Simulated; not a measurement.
# Os4C2, PBE: a self-consistent calculation at fixed positions

Program: an electronic-structure code (development build), plane waves with its own PAW datasets. The cell is a known structure type with other elements put in, at an estimated volume. It was generated, and needn't be a real material.

## Input

Lengths are in Å, energies in eV and positions fractional. Keys for the starting density, mixing and convergence are left out.

```yaml
crystal:
  lattice:
    - [3.074403, 0.0, 0.0]
    - [0.0, 4.718952, 0.0]
    - [0.0, 0.0, 4.638507]
  atoms:
    - { symbol: Os, position: [0.0, 0.347, 0.258] }
    - { symbol: Os, position: [0.5, 0.153, 0.758] }
    - { symbol: Os, position: [0.0, 0.653, 0.742] }
    - { symbol: Os, position: [0.5, 0.847, 0.242] }
    - { symbol: C, position: [0.0, 0.0, 0.0] }
    - { symbol: C, position: [0.5, 0.5, 0.5] }
kpoints:
  mp_grid: { grid: [6, 4, 4], shift: [0.5, 0.0, 0.5] }
magnetization:
  spin_polarized: false
scf:
  occupations: { method: fermi_dirac }
  lower_state_search: "off"
hamiltonian:
  pseudopotentials: { kind: paw }
  xc: pbe
basis:
  ecutwfc: 420
```

## Result

- Free energy: -46035.0540 eV per cell, -7672.5090 eV per atom (its zero depends on the PAW datasets)
- Energy extrapolated to zero smearing: -46034.9738 eV per cell
- Valence electrons: 72
- k-points at the start of the run: 18
- Spin: not polarised

Electrons near each atom are the smooth valence density's integral over a sphere (radii in Å: Os 1.40, C 1.06). The spheres may overlap, only waves up to 11 Å⁻¹ are summed, and the values aren't ionic charges.

| Atom | Electrons |
|---|---|
| Os 1 | 15.44 |
| Os 2 | 15.44 |
| Os 3 | 15.44 |
| Os 4 | 15.44 |
| C 5 | 4.54 |
| C 6 | 4.54 |

Long-wave Fourier components of the smooth valence density, as its integral over the cell times exp(-iG·r), in electrons:

| h k l | d, Å | Re | Im |
|---|---|---|---|
| 0 1 1 | 3.308 | 6.14 | 0.00 |
| 0 1 -1 | 3.308 | 6.14 | 0.00 |
| 1 1 0 | 2.576 | -13.5 | 0.00 |
| 1 -1 0 | 2.576 | -13.5 | 0.00 |
| 1 0 1 | 2.563 | 2.34 | 0.00 |
| 1 0 -1 | 2.563 | 2.34 | 0.00 |
| 0 2 0 | 2.360 | -5.78 | 0.00 |
| 0 0 2 | 2.319 | -22.7 | 0.00 |
| 1 1 1 | 2.252 | -20.5 | 0.00 |
| 1 1 -1 | 2.252 | 20.5 | 0.00 |
| 1 -1 1 | 2.252 | 20.5 | 0.00 |
| 1 -1 -1 | 2.252 | -20.5 | 0.00 |
| 0 2 1 | 2.103 | 21.0 | 0.00 |
| 0 2 -1 | 2.103 | -21.0 | 0.00 |

This state isn't known to be the ground state.
